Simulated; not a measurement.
# SrN2C, HSE06: a self-consistent calculation at fixed positions

Program: an electronic-structure code (development build), plane waves with its own PAW datasets. The cell matches entry 2204347 of the Crystallography Open Database, at 1.015 times its volume per atom.

## Input

Lengths are in Å, energies in eV and positions fractional. Keys for the starting density, mixing and convergence are left out.

```yaml
crystal:
  lattice:
    - [1.996374, 3.457818, 0.0]
    - [-1.996374, 3.457818, 0.0]
    - [-1.996374, 1.152603, 5.033975]
  atoms:
    - { symbol: Sr, position: [0.5, 0.0, 0.5001] }
    - { symbol: "N", position: [0.082, 0.836, 0.246] }
    - { symbol: "N", position: [0.918, 0.164, 0.754] }
    - { symbol: C, position: [0.0, 0.0, 0.0] }
kpoints:
  mp_grid: { grid: [3, 4, 2], shift: [0, 0, 0] }
magnetization:
  spin_polarized: false
scf:
  occupations: { method: fermi_dirac, width: 0.0445 }
hamiltonian:
  pseudopotentials: { kind: paw }
  xc: hse06
basis:
  ecutwfc: 420
```

## Result

The hybrid ran on the mesh above. Its free energy and density were then corrected to a 5×6×4 mesh, by adding the change that a PBE run showed between the two meshes.

- Free energy: -4568.8537 eV per cell, -1142.2134 eV per atom (its zero depends on the PAW datasets)
- Valence electrons: 24
- k-points at the start of the run: 14
- Spin: not polarised

Electrons near each atom are the smooth valence density's integral over a sphere (radii in Å: Sr 1.40, N 1.02, C 1.06). The spheres may overlap, only waves up to 11 Å⁻¹ are summed, and the values aren't ionic charges.

| Atom | Electrons |
|---|---|
| Sr 1 | 8.03 |
| N 2 | 5.34 |
| N 3 | 5.34 |
| C 4 | 5.17 |

Long-wave Fourier components of the smooth valence density, as the integral over the cell of the density times exp(-iG·r), in electrons:

| h k l | d, Å | Re | Im |
|---|---|---|---|
| 0 0 1 | 5.034 | -3.91 | 0.00 |
| 0 1 1 | 3.371 | 3.79 | 0.00 |
| 1 0 0 | 3.371 | 3.79 | 0.00 |
| 1 1 0 | 3.371 | 3.79 | 0.00 |
| 0 1 0 | 3.144 | 10.9 | 0.00 |
| 1 0 -1 | 3.144 | 10.9 | 0.00 |
| 1 1 1 | 3.144 | 10.9 | 0.00 |
| 1 0 1 | 2.550 | 2.63 | 0.00 |
| 1 1 -1 | 2.550 | 2.63 | 0.00 |
| 0 1 2 | 2.550 | 2.63 | 0.00 |
| 0 0 2 | 2.517 | -0.61 | 0.00 |
| 0 1 -1 | 2.275 | -6.09 | 0.00 |
| 1 1 2 | 2.275 | -6.10 | 0.00 |
| 1 0 -2 | 2.275 | -6.10 | 0.00 |

This state isn't known to be the ground state.
